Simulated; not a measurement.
# Ba2Bi2Br2, r2SCAN: a self-consistent calculation at fixed positions

Program: an electronic-structure code (development build), plane waves with its own PAW datasets. The cell is a known structure type with other elements put in, at an estimated volume. It was generated, and needn't be a real material.

## Input

Lengths are in Å, energies in eV and positions fractional. Keys for the starting density, mixing and convergence are left out.

```yaml
crystal:
  lattice:
    - [5.069408, 0.0, 0.0]
    - [0.0, 5.069408, 0.0]
    - [0.0, 0.0, 8.250562]
  atoms:
    - { symbol: Ba, position: [0.0, 0.5, 0.175] }
    - { symbol: Ba, position: [0.5, 0.0, 0.825] }
    - { symbol: Bi, position: [0.0, 0.0, 0.0] }
    - { symbol: Bi, position: [0.5, 0.5, 0.0] }
    - { symbol: Br, position: [0.0, 0.5, 0.67] }
    - { symbol: Br, position: [0.5, 0.0, 0.33] }
kpoints:
  mp_grid: { grid: [4, 4, 2], shift: [0.5, 0.5, 0.5] }
magnetization:
  spin_polarized: false
scf:
  occupations: { method: fermi_dirac, width: 0.0573 }
  lower_state_search: "off"
hamiltonian:
  pseudopotentials: { kind: paw }
  xc: r2scan
basis:
  ecutwfc: 500
```

## Result

- Free energy: -42337.9519 eV per cell, -7056.3253 eV per atom (its zero depends on the PAW datasets)
- Energy extrapolated to zero smearing: -42337.9174 eV per cell
- Valence electrons: 64
- k-points at the start of the run: 3
- Spin: not polarised

Electrons near each atom are the smooth valence density's integral over a sphere (radii in Å: Ba 1.40, Bi 1.40, Br 1.40). The spheres may overlap, only waves up to 11 Å⁻¹ are summed, and the values aren't ionic charges.

| Atom | Electrons |
|---|---|
| Ba 1 | 7.60 |
| Ba 2 | 7.60 |
| Bi 3 | 13.13 |
| Bi 4 | 13.13 |
| Br 5 | 6.04 |
| Br 6 | 6.04 |

Long-wave Fourier components of the smooth valence density, as its integral over the cell times exp(-iG·r), in electrons:

| h k l | d, Å | Re | Im |
|---|---|---|---|
| 0 0 1 | 8.251 | 28.7 | 0.00 |
| 0 1 1 | 4.319 | 0.00 | 1.76 |
| 0 1 -1 | 4.319 | 0.00 | -1.76 |
| 1 0 1 | 4.319 | 0.00 | -1.76 |
| 1 0 -1 | 4.319 | 0.00 | 1.76 |
| 0 0 2 | 4.125 | 9.96 | 0.00 |
| 1 1 0 | 3.585 | 2.10 | 0.00 |
| 1 -1 0 | 3.585 | 2.10 | 0.00 |
| 1 1 1 | 3.288 | 16.9 | 0.00 |
| 1 1 -1 | 3.288 | 16.9 | 0.00 |
| 1 -1 1 | 3.288 | 16.9 | 0.00 |
| 1 -1 -1 | 3.288 | 16.9 | 0.00 |
| 0 1 2 | 3.200 | 0.00 | 11.8 |
| 0 1 -2 | 3.200 | 0.00 | -11.8 |

This state isn't known to be the ground state.
